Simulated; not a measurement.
# Rh2LiO4, a composed functional: a self-consistent calculation at fixed positions

Program: an electronic-structure code (development build), plane waves with its own PAW datasets. The cell is a crystal's, with a point defect. It was generated, and needn't be a real material.

## Input

Lengths are in Å, energies in eV and positions fractional. Keys for the starting density, mixing and convergence are left out.

```yaml
crystal:
  lattice:
    - [4.481737, 2.729647, 0.067229]
    - [-1.418539, 2.599097, 0.033183]
    - [-1.429357, 0.920596, 4.651683]
  atoms:
    - { symbol: Rh, position: [0.002293, 0.031424, 0.033582] }
    - { symbol: Rh, position: [0.53745, 0.539223, 0.034467] }
    - { symbol: Li, position: [0.787419, 0.764508, 0.52702] }
    - { symbol: O, position: [0.12251, 0.658537, 0.691052] }
    - { symbol: O, position: [0.542259, 0.1364, 0.735824] }
    - { symbol: O, position: [0.363675, 0.880059, 0.27374] }
    - { symbol: O, position: [0.853634, 0.415356, 0.192608] }
kpoints:
  mp_grid: { grid: [4, 6, 4], shift: [0.0, 0.0, 0.0] }
magnetization:
  spin_polarized: false
scf:
  occupations: { method: fermi_dirac, width: 0.0291 }
  lower_state_search: "off"
hamiltonian:
  pseudopotentials: { kind: paw }
  xc: { exchange: r2scan, correlation: pbe }
total_charge: 2
basis:
  ecutwfc: 500
```

## Result

- Free energy: -15322.1751 eV per cell, -2188.8822 eV per atom (its zero depends on the PAW datasets)
- Energy extrapolated to zero smearing: -15322.1634 eV per cell
- Valence electrons: 59
- k-points at the start of the run: 52
- Spin: not polarised

Electrons near each atom are the smooth valence density's integral over a sphere (radii in Å: Rh 1.40, Li 1.40, O 0.95). The spheres may overlap, only waves up to 11 Å⁻¹ are summed, and the values aren't ionic charges.

| Atom | Electrons |
|---|---|
| Rh 1 | 16.34 |
| Rh 2 | 16.70 |
| Li 3 | 3.29 |
| O 4 | 5.29 |
| O 5 | 5.41 |
| O 6 | 5.40 |
| O 7 | 5.92 |

Long-wave Fourier components of the smooth valence density, as its integral over the cell times exp(-iG·r), in electrons:

| h k l | d, Å | Re | Im |
|---|---|---|---|
| 1 0 0 | 5.174 | -0.62 | 3.14 |
| 0 0 1 | 4.644 | 22.7 | -5.20 |
| 1 0 -1 | 3.771 | -1.55 | 4.67 |
| 1 0 1 | 3.209 | 2.40 | 2.56 |
| 0 1 1 | 2.836 | -0.60 | -2.46 |
| 0 1 0 | 2.800 | 0.22 | 3.27 |
| 2 0 0 | 2.587 | 17.7 | -1.84 |
| 1 1 0 | 2.568 | 13.9 | -6.02 |
| 1 -1 -1 | 2.487 | 14.7 | 4.89 |
| 1 1 1 | 2.486 | 1.89 | -13.2 |
| 2 0 -1 | 2.432 | 5.52 | -3.63 |
| 1 -1 0 | 2.369 | 4.91 | -3.16 |
| 0 0 2 | 2.322 | 4.37 | -11.7 |
| 1 0 -2 | 2.259 | 0.16 | 7.58 |

This state isn't known to be the ground state.
